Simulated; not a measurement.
# Ru4Se8, r2SCAN: a self-consistent calculation at fixed positions

Program: an electronic-structure code (development build), plane waves with its own PAW datasets. The cell is strained, with displaced atoms. It was generated, and needn't be a real material.

## Input

Lengths are in Å, energies in eV and positions fractional. Keys for the starting density, mixing and convergence are left out.

```yaml
crystal:
  lattice:
    - [5.862842, 0.006903, -0.004759]
    - [0.006903, 5.85387, -0.014153]
    - [-0.004759, -0.014153, 5.857985]
  atoms:
    - { symbol: Ru, position: [0.007972, 0.001599, 0.001615] }
    - { symbol: Ru, position: [0.498502, 0.006262, 0.490703] }
    - { symbol: Ru, position: [0.5071, 0.491481, 0.008302] }
    - { symbol: Ru, position: [0.005234, 0.502474, 0.508022] }
    - { symbol: Se, position: [0.385115, 0.379135, 0.382086] }
    - { symbol: Se, position: [0.13048, 0.618572, 0.882546] }
    - { symbol: Se, position: [0.889301, 0.11566, 0.62834] }
    - { symbol: Se, position: [0.620403, 0.874088, 0.128104] }
    - { symbol: Se, position: [0.62393, 0.626941, 0.625963] }
    - { symbol: Se, position: [0.883063, 0.377877, 0.121772] }
    - { symbol: Se, position: [0.128397, 0.878654, 0.379314] }
    - { symbol: Se, position: [0.37028, 0.121477, 0.877751] }
kpoints:
  mp_grid: { grid: [3, 3, 3], shift: [0.0, 0.0, 0.5] }
magnetization:
  spin_polarized: false
scf:
  occupations: { method: fermi_dirac }
  lower_state_search: "off"
hamiltonian:
  pseudopotentials: { kind: paw }
  xc: r2scan
basis:
  ecutwfc: 500
```

## Result

- Free energy: -67393.5005 eV per cell, -5616.1250 eV per atom (its zero depends on the PAW datasets)
- Energy extrapolated to zero smearing: -67393.4924 eV per cell
- Valence electrons: 192
- k-points at the start of the run: 14
- Spin: not polarised

Electrons near each atom are the smooth valence density's integral over a sphere (radii in Å: Ru 1.40, Se 1.40). The spheres may overlap, only waves up to 11 Å⁻¹ are summed, and the values aren't ionic charges.

| Atom | Electrons |
|---|---|
| Ru 1 | 15.58 |
| Ru 2 | 15.57 |
| Ru 3 | 15.56 |
| Ru 4 | 15.49 |
| Se 5 | 15.40 |
| Se 6 | 15.36 |
| Se 7 | 15.33 |
| Se 8 | 15.35 |
| Se 9 | 15.31 |
| Se 10 | 15.36 |
| Se 11 | 15.38 |
| Se 12 | 15.37 |

Long-wave Fourier components of the smooth valence density, as its integral over the cell times exp(-iG·r), in electrons:

| h k l | d, Å | Re | Im |
|---|---|---|---|
| 1 0 0 | 5.863 | 0.10 | -2.66 |
| 0 0 1 | 5.858 | 0.23 | -0.63 |
| 0 1 0 | 5.854 | 0.26 | -0.42 |
| 0 1 -1 | 4.151 | -1.25 | -0.61 |
| 1 1 0 | 4.147 | 0.11 | -1.77 |
| 1 0 -1 | 4.147 | 0.11 | -2.70 |
| 1 0 1 | 4.141 | 1.51 | 2.82 |
| 1 -1 0 | 4.138 | 1.68 | -1.08 |
| 0 1 1 | 4.131 | -0.47 | -1.38 |
| 1 1 -1 | 3.392 | 8.31 | -1.51 |
| 1 -1 1 | 3.383 | 6.99 | 1.70 |
| 1 1 1 | 3.378 | 8.76 | -1.70 |
| 1 -1 -1 | 3.376 | 8.37 | -1.45 |
| 2 0 0 | 2.931 | 41.2 | -2.53 |

This state isn't known to be the ground state.
